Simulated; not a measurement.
# Fe2Cl6, PBE: a self-consistent calculation at fixed positions

Program: an electronic-structure code (development build), plane waves with its own PAW datasets. The cell is a known structure type with other elements put in, then strained and with its atoms displaced. It was generated, and needn't be a real material.

## Input

Lengths are in Å, energies in eV and positions fractional. Keys for the starting density, mixing and convergence are left out.

```yaml
crystal:
  lattice:
    - [6.419111, 0.004216, 0.000917]
    - [-3.205904, 5.553933, -0.00507]
    - [-3.207521, 1.845159, 5.724427]
  atoms:
    - { symbol: Fe, position: [0.996547, 0.002541, 0.957021] }
    - { symbol: Fe, position: [0.486102, 0.448836, 0.509485] }
    - { symbol: Cl, position: [0.168788, 0.256309, 0.292292] }
    - { symbol: Cl, position: [0.753666, 0.63187, 0.234432] }
    - { symbol: Cl, position: [0.390901, 0.872609, 0.221394] }
    - { symbol: Cl, position: [0.879411, 0.736518, 0.760317] }
    - { symbol: Cl, position: [0.261786, 0.376781, 0.749439] }
    - { symbol: Cl, position: [0.622808, 0.139431, 0.775377] }
kpoints:
  mp_grid: { grid: [4, 4, 3], shift: [0.5, 0.0, 0.5] }
magnetization:
  spin_polarized: false
scf:
  occupations: { method: fermi_dirac }
  lower_state_search: "off"
hamiltonian:
  pseudopotentials: { kind: paw }
  xc: pbe
basis:
  ecutwfc: 420
```

## Result

- Free energy: -15439.6135 eV per cell, -1929.9517 eV per atom (its zero depends on the PAW datasets)
- Energy extrapolated to zero smearing: -15439.3818 eV per cell
- Valence electrons: 74
- k-points at the start of the run: 24
- Spin: not polarised

Electrons near each atom are the smooth valence density's integral over a sphere (radii in Å: Fe 1.40, Cl 1.28). The spheres may overlap, only waves up to 11 Å⁻¹ are summed, and the values aren't ionic charges.

| Atom | Electrons |
|---|---|
| Fe 1 | 15.15 |
| Fe 2 | 15.62 |
| Cl 3 | 6.22 |
| Cl 4 | 6.08 |
| Cl 5 | 6.06 |
| Cl 6 | 6.13 |
| Cl 7 | 6.12 |
| Cl 8 | 6.16 |

Long-wave Fourier components of the smooth valence density, as its integral over the cell times exp(-iG·r), in electrons:

| h k l | d, Å | Re | Im |
|---|---|---|---|
| 0 0 1 | 5.726 | 0.83 | 4.78 |
| 1 0 0 | 5.290 | -1.81 | -1.59 |
| 0 1 0 | 5.289 | -0.29 | -4.63 |
| 1 -1 -1 | 5.284 | -3.49 | -1.33 |
| 1 0 -1 | 4.670 | 29.0 | -0.53 |
| 1 -1 0 | 4.667 | 31.5 | -4.17 |
| 0 1 1 | 4.662 | 31.8 | 8.38 |
| 0 1 -1 | 3.401 | 19.4 | 3.32 |
| 1 0 1 | 3.398 | 18.6 | 6.27 |
| 1 -1 -2 | 3.396 | 19.5 | -7.50 |
| 1 1 0 | 3.210 | 10.9 | 6.02 |
| 2 -1 -1 | 3.210 | 15.1 | -2.72 |
| 1 -2 -1 | 3.206 | 10.3 | -8.20 |
| 1 0 -2 | 2.924 | -0.56 | -9.17 |

This state isn't known to be the ground state.
